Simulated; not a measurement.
# PdAl2, r2SCAN0: a self-consistent calculation at fixed positions

Program: an electronic-structure code (development build), plane waves with its own PAW datasets. The cell is a known structure type with other elements put in, at an estimated volume. It was generated, and needn't be a real material.

## Input

Lengths are in Å, energies in eV and positions fractional. Keys for the starting density, mixing and convergence are left out.

```yaml
crystal:
  lattice:
    - [0.0, 2.93681, 2.93681]
    - [2.93681, 0.0, 2.93681]
    - [2.93681, 2.93681, 0.0]
  atoms:
    - { symbol: Pd, position: [0.0, 0.0, 0.0], spin: 1.0 }
    - { symbol: Al, position: [0.25, 0.25, 0.25] }
    - { symbol: Al, position: [0.75, 0.75, 0.75] }
kpoints:
  mp_grid: { grid: [5, 5, 5], shift: [0, 0, 0] }
magnetization:
  spin_polarized: true
scf:
  occupations: { method: gaussian, width: 0.0205 }
hamiltonian:
  pseudopotentials: { kind: paw }
  xc: r2scan0
basis:
  ecutwfc: 500
```

## Result

- Free energy: -8067.0797 eV per cell, -2689.0266 eV per atom (its zero depends on the PAW datasets)
- Energy extrapolated to zero smearing: -8067.0797 eV per cell
- Valence electrons: 24
- k-points at the start of the run: 10
- Spin: collinear
- Total spin moment of the cell: about 0.2 μB

Electrons near each atom are the smooth valence density's integral over a sphere (radii in Å: Pd 1.40, Al 1.40). The spheres may overlap, only waves up to 11 Å⁻¹ are summed, and the values aren't ionic charges. The spin moments are the program's own, from other spheres that don't overlap.

| Atom | Electrons | Spin moment, μB |
|---|---|---|
| Pd 1 | 17.76 | 0.03 |
| Al 2 | 2.19 | 0.03 |
| Al 3 | 2.19 | 0.03 |

Long-wave Fourier components of the smooth valence density, as its integral over the cell times exp(-iG·r), in electrons:

| h k l | d, Å | Re | Im |
|---|---|---|---|
| 1 1 1 | 3.391 | 12.7 | 0.00 |
| 0 0 1 | 3.391 | 12.7 | 0.00 |
| 0 1 0 | 3.391 | 12.7 | 0.00 |
| 1 0 0 | 3.391 | 12.7 | 0.00 |
| 0 1 1 | 2.937 | 10.7 | 0.00 |
| 1 0 1 | 2.937 | 10.6 | 0.00 |
| 1 1 0 | 2.937 | 10.7 | 0.00 |
| 1 1 2 | 2.077 | 7.52 | 0.00 |
| 1 2 1 | 2.077 | 7.50 | 0.00 |
| 1 -1 0 | 2.077 | 7.52 | 0.00 |
| 2 1 1 | 2.077 | 7.52 | 0.00 |
| 0 1 -1 | 2.077 | 7.52 | 0.00 |
| 1 0 -1 | 2.077 | 7.50 | 0.00 |
| 1 2 2 | 1.771 | 5.92 | 0.00 |

This state isn't known to be the ground state.
